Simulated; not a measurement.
# N2Pr2, r2SCAN: a self-consistent calculation at fixed positions

Program: an electronic-structure code (development build), plane waves with its own PAW datasets. The cell is a known structure type with other elements put in, at an estimated volume. It was generated, and needn't be a real material.

## Input

Lengths are in Å, energies in eV and positions fractional. Keys for the starting density, mixing and convergence are left out.

```yaml
crystal:
  lattice:
    - [2.2511, 3.899019, 0.0]
    - [-2.2511, 3.899019, 0.0]
    - [0.0, 0.0, 4.825376]
  atoms:
    - { symbol: "N", position: [0.0, 0.0, 0.0] }
    - { symbol: "N", position: [0.0, 0.0, 0.5] }
    - { symbol: Pr, position: [0.3333, 0.3334, 0.25] }
    - { symbol: Pr, position: [0.6666, 0.6667, 0.75] }
kpoints:
  mp_grid: { grid: [5, 5, 4], shift: [0.0, 0.0, 0.5] }
magnetization:
  spin_polarized: false
scf:
  occupations: { method: fermi_dirac }
  lower_state_search: "off"
hamiltonian:
  pseudopotentials: { kind: paw }
  xc: r2scan
basis:
  ecutwfc: 500
```

## Result

- Free energy: -14664.8759 eV per cell, -3666.2190 eV per atom (its zero depends on the PAW datasets)
- Energy extrapolated to zero smearing: -14664.5696 eV per cell
- Valence electrons: 36
- k-points at the start of the run: 18
- Spin: not polarised

Electrons near each atom are the smooth valence density's integral over a sphere (radii in Å: N 1.02, Pr 1.40). The spheres may overlap, only waves up to 11 Å⁻¹ are summed, and the values aren't ionic charges.

| Atom | Electrons |
|---|---|
| N 1 | 4.45 |
| N 2 | 4.45 |
| Pr 3 | 10.32 |
| Pr 4 | 10.32 |

Long-wave Fourier components of the smooth valence density, as the integral over the cell of the density times exp(-iG·r), in electrons:

| h k l | d, Å | Re | Im |
|---|---|---|---|
| 1 0 0 | 3.899 | 0.59 | 0.00 |
| 0 1 0 | 3.899 | 0.59 | 0.00 |
| 1 1 0 | 3.899 | 0.60 | 0.00 |
| 0 1 1 | 3.033 | -9.76 | 0.00 |
| 0 1 -1 | 3.033 | 9.76 | 0.00 |
| 1 0 1 | 3.033 | -9.76 | 0.00 |
| 1 0 -1 | 3.033 | 9.76 | 0.00 |
| 1 1 1 | 3.033 | 9.76 | 0.00 |
| 1 1 -1 | 3.033 | -9.76 | 0.00 |
| 0 0 2 | 2.413 | -2.35 | 0.00 |
| 1 -1 0 | 2.251 | 11.4 | 0.00 |
| 2 1 0 | 2.251 | 11.4 | 0.00 |
| 1 2 0 | 2.251 | 11.4 | 0.00 |
| 0 1 2 | 2.052 | 6.88 | 0.00 |

This state isn't known to be the ground state. Spin polarisation was switched off, and a magnetic state may lie much lower.
